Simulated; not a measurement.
# Ag5S4PCl2, a composed functional: a self-consistent calculation at fixed positions

Program: an electronic-structure code (development build), plane waves with its own PAW datasets. The cell is strained, with displaced atoms. It was generated, and needn't be a real material.

## Input

Lengths are in Å, energies in eV and positions fractional. Keys for the starting density, mixing and convergence are left out.

```yaml
crystal:
  lattice:
    - [-7.492833, 0.020144, -0.013496]
    - [0.011428, 0.121498, 6.318536]
    - [-0.009408, 5.634662, 3.266977]
  atoms:
    - { symbol: Ag, position: [0.49947, 0.413947, 0.008546] }
    - { symbol: Ag, position: [0.788171, 0.688989, 0.371776] }
    - { symbol: Ag, position: [0.220618, 0.074087, 0.611289] }
    - { symbol: Ag, position: [0.226679, 0.707679, 0.369657] }
    - { symbol: Ag, position: [0.774526, 0.063575, 0.625391] }
    - { symbol: S, position: [0.004802, 0.416189, 0.67224] }
    - { symbol: S, position: [0.998788, 0.112507, 0.283623] }
    - { symbol: P, position: [0.993715, 0.454507, 0.002467] }
    - { symbol: S, position: [0.232041, 0.625097, 0.003062] }
    - { symbol: S, position: [0.783461, 0.646785, 0.992415] }
    - { symbol: Cl, position: [0.495456, 0.911362, 0.368443] }
    - { symbol: Cl, position: [0.507536, 0.300314, 0.653927] }
kpoints:
  mp_grid: { grid: [3, 4, 3], shift: [0.5, 0.0, 0.0] }
magnetization:
  spin_polarized: false
scf:
  occupations: { method: methfessel_paxton, width: 0.0338 }
  lower_state_search: "off"
hamiltonian:
  pseudopotentials: { kind: paw }
  xc: { exchange: rpw86, correlation: vwn5 }
basis:
  ecutwfc: 420
```

## Result

- Free energy: -45199.8248 eV per cell, -3766.6521 eV per atom (its zero depends on the PAW datasets)
- Energy extrapolated to zero smearing: -45199.8248 eV per cell
- Valence electrons: 138
- k-points at the start of the run: 19
- Spin: not polarised

Electrons near each atom are the smooth valence density's integral over a sphere (radii in Å: Ag 1.40, S 1.32, P 1.39, Cl 1.28). The spheres may overlap, only waves up to 11 Å⁻¹ are summed, and the values aren't ionic charges.

| Atom | Electrons |
|---|---|
| Ag 1 | 17.98 |
| Ag 2 | 18.00 |
| Ag 3 | 17.92 |
| Ag 4 | 18.04 |
| Ag 5 | 17.98 |
| S 6 | 5.40 |
| S 7 | 5.59 |
| P 8 | 5.49 |
| S 9 | 5.53 |
| S 10 | 5.64 |
| Cl 11 | 6.29 |
| Cl 12 | 6.25 |

Long-wave Fourier components of the smooth valence density, as its integral over the cell times exp(-iG·r), in electrons:

| h k l | d, Å | Re | Im |
|---|---|---|---|
| 1 0 0 | 7.493 | -1.20 | -0.24 |
| 0 1 1 | 5.587 | -2.29 | 5.61 |
| 0 0 1 | 5.571 | -28.2 | -2.36 |
| 0 1 0 | 5.405 | -1.55 | 7.10 |
| 1 0 1 | 4.482 | -17.4 | 0.05 |
| 1 -1 -1 | 4.480 | 11.8 | -7.79 |
| 1 1 1 | 4.478 | 7.54 | 9.86 |
| 1 0 -1 | 4.459 | -13.7 | 1.72 |
| 1 -1 0 | 4.396 | 9.28 | -9.76 |
| 1 1 0 | 4.371 | 9.14 | 8.21 |
| 2 0 0 | 3.746 | -27.6 | 2.29 |
| 0 1 2 | 3.257 | -58.5 | -25.2 |
| 0 2 1 | 3.158 | 7.07 | 51.5 |
| 0 1 -1 | 3.149 | -58.0 | -25.2 |

This state isn't known to be the ground state.
